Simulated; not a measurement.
# Rh2TbGe2, PBE: a self-consistent calculation at fixed positions

Program: an electronic-structure code (development build), plane waves with its own PAW datasets. The cell matches entry 1537995 of the Crystallography Open Database, at 0.986 times its volume per atom.

## Input

Lengths are in Å, energies in eV and positions fractional. Keys for the starting density, mixing and convergence are left out.

```yaml
crystal:
  lattice:
    - [-2.04749843, 2.04749843, 5.12621142]
    - [2.04749843, -2.04749843, 5.12621142]
    - [2.04749843, 2.04749843, -5.12621142]
  atoms:
    - { symbol: Rh, position: [0.75, 0.25, 0.5], spin: 1.0 }
    - { symbol: Rh, position: [0.25, 0.75, 0.5], spin: 1.0 }
    - { symbol: Tb, position: [0.0, 0.0, 0.0], spin: 6.0 }
    - { symbol: Ge, position: [0.38, 0.38, 0.0] }
    - { symbol: Ge, position: [0.62, 0.62, 0.0] }
kpoints:
  mp_grid: { grid: [5, 5, 6], shift: [0.5, 0.5, 0.0] }
magnetization:
  spin_polarized: true
scf:
  occupations: { method: methfessel_paxton, width: 0.245 }
hamiltonian:
  pseudopotentials: { kind: paw }
  xc: pbe
basis:
  ecutwfc: 420
```

## Result

- Free energy: -31343.7608 eV per cell, -6268.7522 eV per atom (its zero depends on the PAW datasets)
- Energy extrapolated to zero smearing: -31343.7593 eV per cell
- Valence electrons: 81
- k-points at the start of the run: 76 (the crystal's symmetry wasn't imposed)
- Spin: collinear
- Total spin moment of the cell: about 5.9 μB

Electrons near each atom are the smooth valence density's integral over a sphere (radii in Å: Rh 1.40, Tb 1.40, Ge 1.40). The spheres may overlap, only waves up to 11 Å⁻¹ are summed, and the values aren't ionic charges. The spin moments are the program's own, from other spheres that don't overlap.

| Atom | Electrons | Spin moment, μB |
|---|---|---|
| Rh 1 | 16.50 | 0.01 |
| Rh 2 | 16.50 | 0.01 |
| Tb 3 | 16.77 | 5.82 |
| Ge 4 | 13.48 | -0.01 |
| Ge 5 | 13.48 | -0.01 |

Long-wave Fourier components of the smooth valence density, as its integral over the cell times exp(-iG·r), in electrons:

| h k l | d, Å | Re | Im |
|---|---|---|---|
| 1 1 -1 | 5.126 | -11.8 | 0.00 |
| 0 1 0 | 3.803 | -2.37 | 0.00 |
| 0 1 -1 | 3.803 | -2.37 | 0.00 |
| 1 0 0 | 3.803 | -2.37 | 0.00 |
| 1 0 -1 | 3.803 | -2.37 | 0.00 |
| 0 0 1 | 2.896 | 9.31 | 0.00 |
| 1 -1 0 | 2.896 | 9.31 | 0.00 |
| 1 2 -2 | 2.624 | 21.6 | 0.00 |
| 1 2 -1 | 2.624 | 21.6 | 0.00 |
| 2 1 -1 | 2.624 | 21.6 | 0.00 |
| 2 1 -2 | 2.624 | 21.6 | 0.00 |
| 2 2 -2 | 2.563 | 10.9 | 0.00 |
| 0 2 -1 | 2.521 | 29.0 | 0.00 |
| 1 1 0 | 2.521 | 29.0 | 0.00 |

This state isn't known to be the ground state. An open f shell has many self-consistent states, and a run often ends in a higher one.
